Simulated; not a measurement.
# Ca4Si6Ag2, a composed functional: a self-consistent calculation at fixed positions

Program: an electronic-structure code (development build), plane waves with its own PAW datasets. The cell is a crystal's, with a point defect. It was generated, and needn't be a real material.

## Input

Lengths are in Å, energies in eV and positions fractional. Keys for the starting density, mixing and convergence are left out.

```yaml
crystal:
  lattice:
    - [-3.960466, 7.043361, 0.07195]
    - [4.074075, 0.10887, 4.25878]
    - [4.121821, 7.136591, 0.135292]
  atoms:
    - { symbol: Ca, position: [0.238547, 0.489351, 0.761141] }
    - { symbol: Ca, position: [0.742605, 0.524646, 0.237127] }
    - { symbol: Si, position: [0.248091, 0.523653, 0.237393] }
    - { symbol: Ca, position: [0.738378, 0.485964, 0.768745] }
    - { symbol: Si, position: [0.818156, 0.969134, 0.331462] }
    - { symbol: Si, position: [0.173773, 0.982913, 0.679752] }
    - { symbol: Ca, position: [0.694943, 0.041487, 0.123018] }
    - { symbol: Si, position: [0.335233, 0.011992, 0.818022] }
    - { symbol: Si, position: [0.190738, 0.039435, 0.124736] }
    - { symbol: Si, position: [0.838616, 0.997438, 0.832828] }
    - { symbol: Ag, position: [0.672743, 0.977281, 0.648126] }
    - { symbol: Ag, position: [0.331511, 0.025549, 0.338501] }
kpoints:
  mp_grid: { grid: [4, 4, 4], shift: [0.0, 0.0, 0.0] }
magnetization:
  spin_polarized: false
scf:
  occupations: { method: tetrahedron }
  lower_state_search: "off"
hamiltonian:
  pseudopotentials: { kind: paw }
  xc:
    exchange: { pbe: { weight: 1.0, kappa: 0.72, mu: 0.1499 } }
    correlation: pbe
basis:
  ecutwfc: 420
```

## Result

- Free energy: -25997.2208 eV per cell, -2166.4351 eV per atom (its zero depends on the PAW datasets)
- Valence electrons: 102
- k-points at the start of the run: 36
- Spin: not polarised

Electrons near each atom are the smooth valence density's integral over a sphere (radii in Å: Ca 1.40, Si 1.40, Ag 1.40). The spheres may overlap, only waves up to 11 Å⁻¹ are summed, and the values aren't ionic charges.

| Atom | Electrons |
|---|---|
| Ca 1 | 8.57 |
| Ca 2 | 8.56 |
| Si 3 | 2.69 |
| Ca 4 | 8.52 |
| Si 5 | 3.65 |
| Si 6 | 3.75 |
| Ca 7 | 9.25 |
| Si 8 | 3.66 |
| Si 9 | 3.45 |
| Si 10 | 3.57 |
| Ag 11 | 18.34 |
| Ag 12 | 18.36 |

Long-wave Fourier components of the smooth valence density, as its integral over the cell times exp(-iG·r), in electrons:

| h k l | d, Å | Re | Im |
|---|---|---|---|
| 1 0 1 | 7.086 | -3.87 | 5.94 |
| 0 1 1 | 5.507 | -16.1 | -10.9 |
| 1 0 0 | 5.372 | -15.4 | 10.7 |
| 1 -1 0 | 5.366 | -10.3 | -1.09 |
| 0 0 1 | 5.358 | -8.52 | 1.90 |
| 0 1 0 | 4.225 | 24.5 | -1.80 |
| 1 -1 -1 | 4.040 | 25.1 | 0.53 |
| 1 1 2 | 3.752 | 29.2 | 7.02 |
| 1 1 1 | 3.676 | -8.55 | 3.92 |
| 2 0 1 | 3.669 | 19.6 | -3.82 |
| 1 0 2 | 3.655 | 29.8 | -0.45 |
| 2 -1 1 | 3.620 | 22.8 | 3.80 |
| 1 -1 1 | 3.584 | -18.2 | 2.26 |
| 0 1 2 | 3.544 | 8.70 | -7.00 |

This state isn't known to be the ground state.
